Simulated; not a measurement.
# Te2SbAg, r2SCAN: a self-consistent calculation at fixed positions

Program: an electronic-structure code (development build), plane waves with its own PAW datasets. The cell is a known structure type with other elements put in, at an estimated volume, with no exact symmetry. It was generated, and needn't be a real material. It carries a charge of +1 e.

## Input

Lengths are in Å, energies in eV and positions fractional. Keys for the starting density, mixing and convergence are left out.

```yaml
crystal:
  lattice:
    - [2.09136863, 3.56509327, -0.04490082]
    - [-2.11797789, 3.58045682, -0.05075384]
    - [0.01914414, -2.47879158, 7.38260782]
  atoms:
    - { symbol: Te, position: [0.214923, 0.281236, 0.733828], spin: 0.25 }
    - { symbol: Te, position: [0.745369, 0.755257, 0.267396], spin: 0.25 }
    - { symbol: Sb, position: [0.499272, 0.493592, 0.494367], spin: 0.25 }
    - { symbol: Ag, position: [0.010392, 0.99547, 0.02743], spin: 0.25 }
kpoints:
  mp_grid: { grid: [5, 5, 3], shift: [0.5, 0.0, 0.5] }
magnetization:
  spin_polarized: true
scf:
  occupations: { method: fermi_dirac, width: 0.0821 }
hamiltonian:
  pseudopotentials: { kind: paw }
  xc: r2scan
basis:
  ecutwfc: 500
total_charge: 1.0
```

## Result

- Free energy: -28103.3368 eV per cell, -7025.8342 eV per atom (its zero depends on the PAW datasets)
- Energy extrapolated to zero smearing: -28103.3199 eV per cell
- Valence electrons: 65
- k-points at the start of the run: 38
- Spin: collinear, with every site's spin moment under 0.01 μB

Electrons near each atom are the smooth valence density's integral over a sphere (radii in Å: Te 1.40, Sb 1.40, Ag 1.40). The spheres may overlap, only waves up to 11 Å⁻¹ are summed, and the values aren't ionic charges.

| Atom | Electrons |
|---|---|
| Te 1 | 13.94 |
| Te 2 | 14.01 |
| Sb 3 | 12.89 |
| Ag 4 | 17.79 |

Long-wave Fourier components of the smooth valence density, as the integral over the cell of the density times exp(-iG·r), in electrons:

| h k l | d, Å | Re | Im |
|---|---|---|---|
| 0 0 1 | 7.349 | 0.93 | -3.46 |
| 0 0 2 | 3.674 | 2.26 | -3.98 |
| 0 1 0 | 3.580 | 2.35 | 0.23 |
| 1 0 0 | 3.561 | 6.06 | -0.74 |
| 1 1 -1 | 3.541 | 5.88 | 1.83 |
| 0 1 -1 | 3.471 | 2.88 | 5.12 |
| 1 0 -1 | 3.446 | 2.76 | -1.50 |
| 1 1 0 | 3.372 | 2.68 | -0.29 |
| 1 1 -2 | 3.034 | 39.5 | 3.98 |
| 0 1 1 | 3.014 | 40.0 | -3.37 |
| 1 0 1 | 3.007 | 39.3 | -0.43 |
| 0 1 -2 | 2.828 | 7.99 | 4.14 |
| 1 0 -2 | 2.811 | 5.30 | 4.15 |
| 1 1 1 | 2.740 | 5.49 | -3.10 |

This state isn't known to be the ground state.
